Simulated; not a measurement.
# Br12Cr4Cs4, r2SCAN: a self-consistent calculation at fixed positions

Program: an electronic-structure code (development build), plane waves with its own PAW datasets. The cell is strained, with displaced atoms. It was generated, and needn't be a real material.

## Input

Lengths are in Å, energies in eV and positions fractional. Keys for the starting density, mixing and convergence are left out.

```yaml
crystal:
  lattice:
    - [3.807738, 6.626726, 0.206242]
    - [-3.696511, 6.766699, 6.62362]
    - [3.799114, -6.417558, 6.330803]
  atoms:
    - { symbol: Br, position: [0.162563, 0.968913, 0.296788] }
    - { symbol: Br, position: [0.166845, 0.478804, 0.805832] }
    - { symbol: Br, position: [0.334866, 0.303687, 0.472865] }
    - { symbol: Br, position: [0.323875, 0.802021, 0.966421] }
    - { symbol: Br, position: [0.162994, 0.216096, 0.055226] }
    - { symbol: Br, position: [0.163123, 0.716799, 0.558088] }
    - { symbol: Br, position: [0.8385, 0.541236, 0.218263] }
    - { symbol: Br, position: [0.846724, 0.044997, 0.723223] }
    - { symbol: Br, position: [0.667106, 0.221863, 0.056763] }
    - { symbol: Br, position: [0.678562, 0.715918, 0.55897] }
    - { symbol: Br, position: [0.834017, 0.306049, 0.45625] }
    - { symbol: Br, position: [0.838453, 0.806315, 0.967041] }
    - { symbol: Cr, position: [0.994122, 0.498056, 0.505891] }
    - { symbol: Cr, position: [0.008831, 0.990261, 0.995355] }
    - { symbol: Cr, position: [0.006962, 0.250935, 0.256059] }
    - { symbol: Cr, position: [0.997487, 0.751754, 0.746058] }
    - { symbol: Cs, position: [0.337045, 0.537481, 0.20916] }
    - { symbol: Cs, position: [0.342627, 0.038736, 0.713917] }
    - { symbol: Cs, position: [0.676646, 0.954067, 0.300505] }
    - { symbol: Cs, position: [0.663609, 0.459463, 0.790296] }
kpoints:
  mp_grid: { grid: [3, 2, 2], shift: [0.5, 0.0, 0.5] }
magnetization:
  spin_polarized: false
scf:
  occupations: { method: cold, width: 0.1118 }
  lower_state_search: "off"
hamiltonian:
  pseudopotentials: { kind: paw }
  xc: r2scan
total_charge: -2
basis:
  ecutwfc: 500
```

## Result

- Free energy: -69794.9011 eV per cell, -3489.7451 eV per atom (its zero depends on the PAW datasets)
- Energy extrapolated to zero smearing: -69794.9212 eV per cell
- Valence electrons: 178
- k-points at the start of the run: 6
- Spin: not polarised

Electrons near each atom are the smooth valence density's integral over a sphere (radii in Å: Br 1.40, Cr 1.40, Cs 1.40). The spheres may overlap, only waves up to 11 Å⁻¹ are summed, and the values aren't ionic charges.

| Atom | Electrons |
|---|---|
| Br 1 | 6.15 |
| Br 2 | 6.16 |
| Br 3 | 6.15 |
| Br 4 | 6.19 |
| Br 5 | 6.16 |
| Br 6 | 6.18 |
| Br 7 | 6.15 |
| Br 8 | 6.17 |
| Br 9 | 6.13 |
| Br 10 | 6.17 |
| Br 11 | 6.18 |
| Br 12 | 6.16 |
| Cr 13 | 13.02 |
| Cr 14 | 13.08 |
| Cr 15 | 13.04 |
| Cr 16 | 13.11 |
| Cs 17 | 6.69 |
| Cs 18 | 6.69 |
| Cs 19 | 6.69 |
| Cs 20 | 6.69 |

Long-wave Fourier components of the smooth valence density, as its integral over the cell times exp(-iG·r), in electrons:

| h k l | d, Å | Re | Im |
|---|---|---|---|
| 0 1 0 | 9.255 | -0.42 | 1.05 |
| 0 0 1 | 9.135 | -0.39 | 1.01 |
| 1 1 0 | 6.737 | 0.43 | 0.51 |
| 1 1 -1 | 6.602 | 51.2 | 0.48 |
| 1 0 0 | 6.581 | 50.3 | -0.35 |
| 0 1 -1 | 6.533 | 51.4 | 0.31 |
| 0 1 1 | 6.470 | -1.79 | 1.41 |
| 1 0 -1 | 6.425 | -0.40 | -2.35 |
| 1 2 0 | 4.750 | -3.30 | 0.09 |
| 1 2 -1 | 4.714 | -0.23 | -0.64 |
| 1 1 1 | 4.709 | 2.27 | 2.40 |
| 1 0 1 | 4.667 | -0.51 | -1.71 |
| 0 2 0 | 4.628 | 3.11 | 5.52 |
| 1 -1 0 | 4.589 | 1.18 | -2.53 |

This state isn't known to be the ground state.
